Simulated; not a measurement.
# Au4S8Na4, PBE: a self-consistent calculation at fixed positions

Program: an electronic-structure code (development build), plane waves with its own PAW datasets. The cell is a known structure type with other elements put in, then strained and with its atoms displaced. It was generated, and needn't be a real material.

## Input

Lengths are in Å, energies in eV and positions fractional. Keys for the starting density, mixing and convergence are left out.

```yaml
crystal:
  lattice:
    - [6.600318, -0.059078, 0.143283]
    - [-0.070765, 8.121845, 0.096237]
    - [-1.534678, 0.089487, 6.307989]
  atoms:
    - { symbol: Au, position: [0.222961, 0.622061, 0.007909] }
    - { symbol: Au, position: [0.784546, 0.141287, 0.485538] }
    - { symbol: Au, position: [0.767618, 0.375874, 0.991674] }
    - { symbol: Au, position: [0.225869, 0.857215, 0.511327] }
    - { symbol: S, position: [0.429656, 0.834118, 0.242808] }
    - { symbol: S, position: [0.582556, 0.327711, 0.24872] }
    - { symbol: S, position: [0.588704, 0.164952, 0.738809] }
    - { symbol: S, position: [0.416988, 0.678839, 0.748377] }
    - { symbol: Na, position: [0.278134, 0.366806, 0.479356] }
    - { symbol: Na, position: [0.705754, 0.865667, 0.015476] }
    - { symbol: Na, position: [0.721802, 0.633379, 0.498075] }
    - { symbol: Na, position: [0.283115, 0.132969, 0.984466] }
    - { symbol: S, position: [0.965172, 0.566842, 0.199225] }
    - { symbol: S, position: [0.029103, 0.067268, 0.292186] }
    - { symbol: S, position: [0.03023, 0.420117, 0.798576] }
    - { symbol: S, position: [0.985298, 0.919335, 0.705354] }
kpoints:
  mp_grid: { grid: [3, 3, 3], shift: [0.5, 0.0, 0.5] }
magnetization:
  spin_polarized: false
scf:
  occupations: { method: fermi_dirac }
  lower_state_search: "off"
hamiltonian:
  pseudopotentials: { kind: paw }
  xc: pbe
basis:
  ecutwfc: 420
```

## Result

- Free energy: -65767.0211 eV per cell, -4110.4388 eV per atom (its zero depends on the PAW datasets)
- Energy extrapolated to zero smearing: -65767.0193 eV per cell
- Valence electrons: 160
- k-points at the start of the run: 14
- Spin: not polarised

Electrons near each atom are the smooth valence density's integral over a sphere (radii in Å: Au 1.40, S 1.32, Na 1.40). The spheres may overlap, only waves up to 11 Å⁻¹ are summed, and the values aren't ionic charges.

| Atom | Electrons |
|---|---|
| Au 1 | 18.00 |
| Au 2 | 18.03 |
| Au 3 | 18.07 |
| Au 4 | 18.08 |
| S 5 | 5.32 |
| S 6 | 5.47 |
| S 7 | 5.37 |
| S 8 | 5.48 |
| Na 9 | 8.25 |
| Na 10 | 8.30 |
| Na 11 | 8.25 |
| Na 12 | 8.26 |
| S 13 | 5.45 |
| S 14 | 5.36 |
| S 15 | 5.38 |
| S 16 | 5.34 |

Long-wave Fourier components of the smooth valence density, as its integral over the cell times exp(-iG·r), in electrons:

| h k l | d, Å | Re | Im |
|---|---|---|---|
| 0 1 0 | 8.119 | -2.51 | 0.13 |
| 1 0 0 | 6.447 | 6.28 | -0.01 |
| 0 0 1 | 6.338 | 0.31 | -1.46 |
| 1 0 -1 | 5.101 | -4.17 | -0.32 |
| 1 -1 0 | 5.078 | -30.1 | 0.38 |
| 0 1 1 | 5.056 | -26.8 | 0.58 |
| 1 1 0 | 5.020 | 28.7 | -1.29 |
| 0 1 -1 | 4.939 | -24.9 | -0.73 |
| 1 -1 -1 | 4.377 | -10.6 | 0.77 |
| 1 1 -1 | 4.264 | -14.2 | -0.60 |
| 1 0 1 | 4.101 | 0.16 | 0.40 |
| 0 2 0 | 4.060 | -7.65 | 0.84 |
| 1 1 1 | 3.672 | -16.8 | 1.14 |
| 1 -1 1 | 3.648 | -12.3 | -1.72 |

This state isn't known to be the ground state.
